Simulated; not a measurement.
# ZnAu, a composed functional: a self-consistent calculation at fixed positions

Program: an electronic-structure code (development build), plane waves with its own PAW datasets. The cell is a known structure type with other elements put in, at an estimated volume. It was generated, and needn't be a real material.

## Input

Lengths are in Å, energies in eV and positions fractional. Keys for the starting density, mixing and convergence are left out.

```yaml
crystal:
  lattice:
    - [0.0, 2.694107, 2.694107]
    - [2.694107, 0.0, 2.694107]
    - [2.694107, 2.694107, 0.0]
  atoms:
    - { symbol: Zn, position: [0.0, 0.0, 0.0] }
    - { symbol: Au, position: [0.5, 0.5, 0.5] }
kpoints:
  mp_grid: { grid: [6, 6, 6], shift: [0.0, 0.0, 0.0] }
magnetization:
  spin_polarized: false
scf:
  occupations: { method: fermi_dirac }
  lower_state_search: "off"
hamiltonian:
  pseudopotentials: { kind: paw }
  xc: { exchange: { rpbe: 0.85, rpw86: 0.15 }, correlation: pbe }
basis:
  ecutwfc: 420
```

## Result

- Free energy: -16501.5319 eV per cell, -8250.7660 eV per atom (its zero depends on the PAW datasets)
- Energy extrapolated to zero smearing: -16501.5198 eV per cell
- Valence electrons: 31
- k-points at the start of the run: 16
- Spin: not polarised

Electrons near each atom are the smooth valence density's integral over a sphere (radii in Å: Zn 1.40, Au 1.40). The spheres may overlap, only waves up to 11 Å⁻¹ are summed, and the values aren't ionic charges.

| Atom | Electrons |
|---|---|
| Zn 1 | 11.21 |
| Au 2 | 17.88 |

Long-wave Fourier components of the smooth valence density, as its integral over the cell times exp(-iG·r), in electrons:

| h k l | d, Å | Re | Im |
|---|---|---|---|
| 0 1 0 | 3.111 | -3.52 | 0.00 |
| 1 0 0 | 3.111 | -3.52 | 0.00 |
| 0 0 1 | 3.111 | -3.52 | 0.00 |
| 1 1 1 | 3.111 | -3.52 | 0.00 |
| 0 1 1 | 2.694 | 18.4 | 0.00 |
| 1 0 1 | 2.694 | 18.4 | 0.00 |
| 1 1 0 | 2.694 | 18.4 | 0.00 |
| 1 -1 0 | 1.905 | 12.6 | 0.00 |
| 0 1 -1 | 1.905 | 12.6 | 0.00 |
| 1 0 -1 | 1.905 | 12.6 | 0.00 |
| 1 1 2 | 1.905 | 12.6 | 0.00 |
| 1 2 1 | 1.905 | 12.6 | 0.00 |
| 2 1 1 | 1.905 | 12.6 | 0.00 |
| 0 2 1 | 1.625 | 0.67 | 0.00 |

This state isn't known to be the ground state.
